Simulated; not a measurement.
# O8V4, a composed functional: a self-consistent calculation at fixed positions

Program: an electronic-structure code (development build), plane waves with its own PAW datasets. The cell is strained, with displaced atoms. It was generated, and needn't be a real material.

## Input

Lengths are in Å, energies in eV and positions fractional. Keys for the starting density, mixing and convergence are left out.

```yaml
crystal:
  lattice:
    - [4.41433011, 2.96082101, -0.008767]
    - [4.46901117, -3.04700323, 0.03631665]
    - [0.00946255, 0.03522797, -4.57042811]
  atoms:
    - { symbol: O, position: [0.09889823, 0.11819908, 0.23374464] }
    - { symbol: O, position: [0.89864859, 0.87841037, 0.79158875] }
    - { symbol: V, position: [0.26405937, 0.73449068, 0.99904134] }
    - { symbol: V, position: [0.73443982, 0.28280248, 0.00097914] }
    - { symbol: V, position: [0.25020996, 0.22799099, 0.50202995] }
    - { symbol: V, position: [0.75538671, 0.76633171, 0.53607134] }
    - { symbol: O, position: [0.37025508, 0.91414262, 0.69856839] }
    - { symbol: O, position: [0.11636456, 0.62951153, 0.3080037] }
    - { symbol: O, position: [0.58631081, 0.10346536, 0.3539114] }
    - { symbol: O, position: [0.89496143, 0.35553452, 0.70472688] }
    - { symbol: O, position: [0.63895609, 0.59850135, 0.2202209] }
    - { symbol: O, position: [0.41876716, 0.38455008, 0.79465556] }
kpoints:
  mp_grid: { grid: [4, 4, 4], shift: [0.5, 0.0, 0.0] }
magnetization:
  spin_polarized: false
scf:
  occupations: { method: fermi_dirac }
  lower_state_search: "off"
hamiltonian:
  pseudopotentials: { kind: paw }
  xc: { exchange: rpbe, correlation: vwn5 }
basis:
  ecutwfc: 420
```

## Result

- Free energy: -16388.3290 eV per cell, -1365.6941 eV per atom (its zero depends on the PAW datasets)
- Energy extrapolated to zero smearing: -16388.1704 eV per cell
- Valence electrons: 100
- k-points at the start of the run: 32
- Spin: not polarised

Electrons near each atom are the smooth valence density's integral over a sphere (radii in Å: O 0.95, V 1.40). The spheres may overlap, only waves up to 11 Å⁻¹ are summed, and the values aren't ionic charges.

| Atom | Electrons |
|---|---|
| O 1 | 5.80 |
| O 2 | 5.86 |
| V 3 | 12.99 |
| V 4 | 13.45 |
| V 5 | 14.05 |
| V 6 | 13.68 |
| O 7 | 5.82 |
| O 8 | 5.73 |
| O 9 | 5.81 |
| O 10 | 5.81 |
| O 11 | 5.76 |
| O 12 | 5.80 |

Long-wave Fourier components of the smooth valence density, as its integral over the cell times exp(-iG·r), in electrons:

| h k l | d, Å | Re | Im |
|---|---|---|---|
| 0 1 0 | 5.020 | 0.65 | -0.96 |
| 1 0 0 | 4.933 | -1.14 | 0.09 |
| 0 0 1 | 4.570 | -3.69 | 3.06 |
| 1 1 0 | 4.441 | 1.05 | -1.52 |
| 0 1 -1 | 3.402 | -6.71 | -0.27 |
| 1 0 1 | 3.373 | -3.04 | -0.07 |
| 0 1 1 | 3.357 | -7.30 | 2.85 |
| 1 0 -1 | 3.333 | 0.91 | 1.23 |
| 1 1 -1 | 3.186 | 37.2 | -0.78 |
| 1 1 1 | 3.184 | 34.3 | -1.83 |
| 1 -1 0 | 3.003 | 0.43 | -4.69 |
| 1 2 0 | 2.676 | -11.7 | -0.47 |
| 2 1 0 | 2.636 | -0.49 | -2.04 |
| 1 -1 1 | 2.527 | -18.7 | 0.68 |

This state isn't known to be the ground state.
